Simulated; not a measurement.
# Mg2In2, PBE0: a self-consistent calculation at fixed positions

Program: an electronic-structure code (development build), plane waves with its own PAW datasets. The cell is strained, with displaced atoms. It was generated, and needn't be a real material.

## Input

Lengths are in Å, energies in eV and positions fractional. Keys for the starting density, mixing and convergence are left out.

```yaml
crystal:
  lattice:
    - [4.613579, 0.002573, -0.046419]
    - [0.002573, 4.594379, -0.011894]
    - [-0.044513, -0.011406, 4.461075]
  atoms:
    - { symbol: Mg, position: [0.00668, 0.50237, 0.496434] }
    - { symbol: Mg, position: [0.498303, 0.996745, 0.486757] }
    - { symbol: In, position: [0.987127, 0.018129, 0.988055] }
    - { symbol: In, position: [0.492234, 0.5022, 0.003484] }
kpoints:
  mp_grid: { grid: [2, 2, 2], shift: [0, 0, 0] }
magnetization:
  spin_polarized: false
scf:
  occupations: { method: methfessel_paxton, width: 0.1596 }
hamiltonian:
  pseudopotentials: { kind: paw }
  xc: pbe0
basis:
  ecutwfc: 420
```

## Result

The hybrid ran on the mesh above. Its free energy and density were then corrected to a 4×4×4 mesh, by adding the change that a PBE run showed between the two meshes.

- Free energy: -15050.9153 eV per cell, -3762.7288 eV per atom (its zero depends on the PAW datasets)
- Valence electrons: 46
- k-points at the start of the run: 8
- Spin: not polarised

Electrons near each atom are the smooth valence density's integral over a sphere (radii in Å: Mg 1.40, In 1.40). The spheres may overlap, only waves up to 11 Å⁻¹ are summed, and the values aren't ionic charges.

| Atom | Electrons |
|---|---|
| Mg 1 | 8.83 |
| Mg 2 | 8.82 |
| In 3 | 11.44 |
| In 4 | 11.44 |

Long-wave Fourier components of the smooth valence density, as the integral over the cell of the density times exp(-iG·r), in electrons:

| h k l | d, Å | Re | Im |
|---|---|---|---|
| 1 0 0 | 4.613 | -0.03 | -0.12 |
| 0 1 0 | 4.594 | -0.07 | -0.73 |
| 0 0 1 | 4.460 | 3.37 | -0.34 |
| 1 1 0 | 3.257 | 1.59 | 0.20 |
| 1 -1 0 | 3.253 | 1.41 | 2.35 |
| 1 0 -1 | 3.239 | 0.02 | -0.59 |
| 0 1 -1 | 3.208 | -0.13 | -1.36 |
| 0 1 1 | 3.192 | 0.04 | -0.72 |
| 1 0 1 | 3.175 | -0.13 | 1.85 |
| 1 1 -1 | 2.653 | 26.6 | -1.21 |
| 1 -1 -1 | 2.642 | 26.5 | 0.41 |
| 1 -1 1 | 2.615 | 26.1 | 2.48 |
| 1 1 1 | 2.608 | 26.3 | 0.89 |
| 2 0 0 | 2.306 | 23.7 | 1.08 |

This state isn't known to be the ground state.
